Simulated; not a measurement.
# Bi2O4ClEu, r2SCAN +U: a self-consistent calculation at fixed positions

Program: an electronic-structure code (development build), plane waves with its own PAW datasets. The cell is strained, with displaced atoms. It was generated, and needn't be a real material.

## Input

Lengths are in Å, energies in eV and positions fractional. Keys for the starting density, mixing and convergence are left out.

```yaml
crystal:
  lattice:
    - [3.99517, -0.005019, -0.003678]
    - [-0.005019, 4.004973, 0.01081]
    - [-0.008466, 0.024882, 9.154094]
  atoms:
    - { symbol: Bi, position: [0.502468, 0.514348, 0.721831] }
    - { symbol: Bi, position: [0.503131, 0.502942, 0.288018] }
    - { symbol: O, position: [0.484353, 0.978816, 0.84355] }
    - { symbol: O, position: [0.949336, 0.483082, 0.844322] }
    - { symbol: O, position: [0.405083, 0.00062, 0.174322] }
    - { symbol: O, position: [0.009346, 0.478841, 0.160593] }
    - { symbol: Cl, position: [0.021443, 0.001823, 0.506882] }
    - { symbol: Eu, position: [0.027448, 0.978392, 0.988792], spin: 7.0 }
kpoints:
  mp_grid: { grid: [5, 5, 2], shift: [0.0, 0.5, 0.5] }
magnetization:
  spin_polarized: true
scf:
  occupations: { method: gaussian, width: 0.0278 }
hamiltonian:
  pseudopotentials: { kind: paw }
  xc: r2scan
  hubbard:
    sites: [{ species: Eu, l: f, u_eff: 3.5 }, { species: O, l: p, u_eff: 6.0 }]
    projectors: all-electron-ortho-atomic
basis:
  ecutwfc: 500
```

## Result

- Free energy: -36954.9752 eV per cell, -4619.3719 eV per atom (its zero depends on the PAW datasets)
- Energy extrapolated to zero smearing: -36954.9752 eV per cell
- Valence electrons: 78
- k-points at the start of the run: 25
- Spin: collinear
- Total spin moment of the cell: about 6.0 μB

Electrons near each atom are the smooth valence density's integral over a sphere (radii in Å: Bi 1.40, O 0.95, Cl 1.28, Eu 1.40). The spheres may overlap, only waves up to 11 Å⁻¹ are summed, and the values aren't ionic charges. The spin moments are the program's own, from other spheres that don't overlap.

| Atom | Electrons | Spin moment, μB |
|---|---|---|
| Bi 1 | 12.59 | 0.00 |
| Bi 2 | 12.51 | 0.00 |
| O 3 | 5.81 | -0.02 |
| O 4 | 5.80 | -0.02 |
| O 5 | 5.75 | -0.02 |
| O 6 | 5.73 | -0.03 |
| Cl 7 | 6.18 | 0.00 |
| Eu 8 | 14.51 | 5.88 |

Long-wave Fourier components of the smooth valence density, as the integral over the cell of the density times exp(-iG·r), in electrons:

| h k l | d, Å | Re | Im |
|---|---|---|---|
| 0 0 1 | 9.154 | 15.8 | 1.05 |
| 0 0 2 | 4.577 | -11.7 | 3.22 |
| 0 1 0 | 4.005 | -3.21 | 2.00 |
| 1 0 0 | 3.995 | -2.69 | -4.47 |
| 0 1 1 | 3.676 | 8.64 | 1.70 |
| 1 0 -1 | 3.664 | 14.6 | -2.26 |
| 0 1 -1 | 3.662 | 11.5 | 0.46 |
| 1 0 1 | 3.659 | 7.63 | -2.09 |
| 0 0 3 | 3.051 | -3.26 | 3.63 |
| 0 1 2 | 3.022 | 25.7 | 1.16 |
| 1 0 -2 | 3.013 | 30.6 | 0.06 |
| 1 0 2 | 3.007 | 24.2 | -2.14 |
| 0 1 -2 | 3.006 | 27.0 | 0.24 |
| 1 -1 0 | 2.832 | 9.61 | -5.08 |

This state isn't known to be the ground state.
